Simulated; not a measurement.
# Zr4O4S4, r2SCAN: a self-consistent calculation at fixed positions

Program: an electronic-structure code (development build), plane waves with its own PAW datasets. The cell is a slab in vacuum. It was generated, and needn't be a real material.

## Input

Lengths are in Å, energies in eV and positions fractional. Keys for the starting density, mixing and convergence are left out.

```yaml
crystal:
  lattice:
    - [5.629507, 0.0, 0.0]
    - [0.037654, -5.497025, 0.0]
    - [0.0, 0.0, 21.91826897]
  atoms:
    - { symbol: Zr, position: [0.305972, 0.279462, 0.45117437] }
    - { symbol: Zr, position: [0.654429, 0.179331, 0.58583074] }
    - { symbol: Zr, position: [0.205437, 0.808767, 0.55089898] }
    - { symbol: Zr, position: [0.736063, 0.729625, 0.41823062] }
    - { symbol: O, position: [0.898687, 0.927115, 0.60856895] }
    - { symbol: O, position: [0.050979, 0.570858, 0.47534561] }
    - { symbol: O, position: [0.585756, 0.458458, 0.38981206] }
    - { symbol: O, position: [0.421876, 0.10267, 0.51791585] }
    - { symbol: S, position: [0.544929, 0.584763, 0.52100872] }
    - { symbol: S, position: [0.41992, 0.912137, 0.38780435] }
    - { symbol: S, position: [0.891496, 0.08212, 0.48427564] }
    - { symbol: S, position: [0.059509, 0.439074, 0.61219565] }
kpoints:
  mp_grid: { grid: [3, 4, 1], shift: [0.5, 0.0, 0.0] }
magnetization:
  spin_polarized: false
scf:
  occupations: { method: fermi_dirac }
  lower_state_search: "off"
hamiltonian:
  pseudopotentials: { kind: paw }
  xc: r2scan
efield:
  axis: 3
  dipole_correction: true
  amplitude: -0.223
basis:
  ecutwfc: 500
```

## Result

- Free energy: -22689.7680 eV per cell, -1890.8140 eV per atom (its zero depends on the PAW datasets)
- Energy extrapolated to zero smearing: -22689.7653 eV per cell
- Valence electrons: 96
- k-points at the start of the run: 7
- Spin: not polarised

Electrons near each atom are the smooth valence density's integral over a sphere (radii in Å: Zr 1.40, O 0.95, S 1.32). The spheres may overlap, only waves up to 11 Å⁻¹ are summed, and the values aren't ionic charges.

| Atom | Electrons |
|---|---|
| Zr 1 | 10.22 |
| Zr 2 | 10.07 |
| Zr 3 | 10.01 |
| Zr 4 | 10.65 |
| O 5 | 5.63 |
| O 6 | 5.65 |
| O 7 | 5.75 |
| O 8 | 5.92 |
| S 9 | 5.61 |
| S 10 | 5.65 |
| S 11 | 5.49 |
| S 12 | 5.24 |

Long-wave Fourier components of the smooth valence density, as the integral over the cell of the density times exp(-iG·r), in electrons:

| h k l | d, Å | Re | Im |
|---|---|---|---|
| 0 0 1 | 21.918 | -84.6 | 0.36 |
| 0 0 2 | 10.959 | 55.6 | -0.41 |
| 0 0 3 | 7.306 | -21.7 | 0.07 |
| 1 0 0 | 5.629 | -7.05 | 1.42 |
| 0 1 0 | 5.497 | 2.93 | 1.31 |
| 0 0 4 | 5.480 | -4.64 | 0.49 |
| 1 0 1 | 5.452 | 6.43 | 9.58 |
| 1 0 -1 | 5.452 | 5.81 | -8.82 |
| 0 1 1 | 5.332 | 0.94 | 4.57 |
| 0 1 -1 | 5.332 | -6.32 | -6.32 |
| 1 0 2 | 5.007 | -4.42 | -17.7 |
| 1 0 -2 | 5.007 | -2.90 | 7.75 |
| 0 1 2 | 4.914 | -3.12 | -9.89 |
| 0 1 -2 | 4.914 | 7.11 | 9.39 |

This state isn't known to be the ground state.
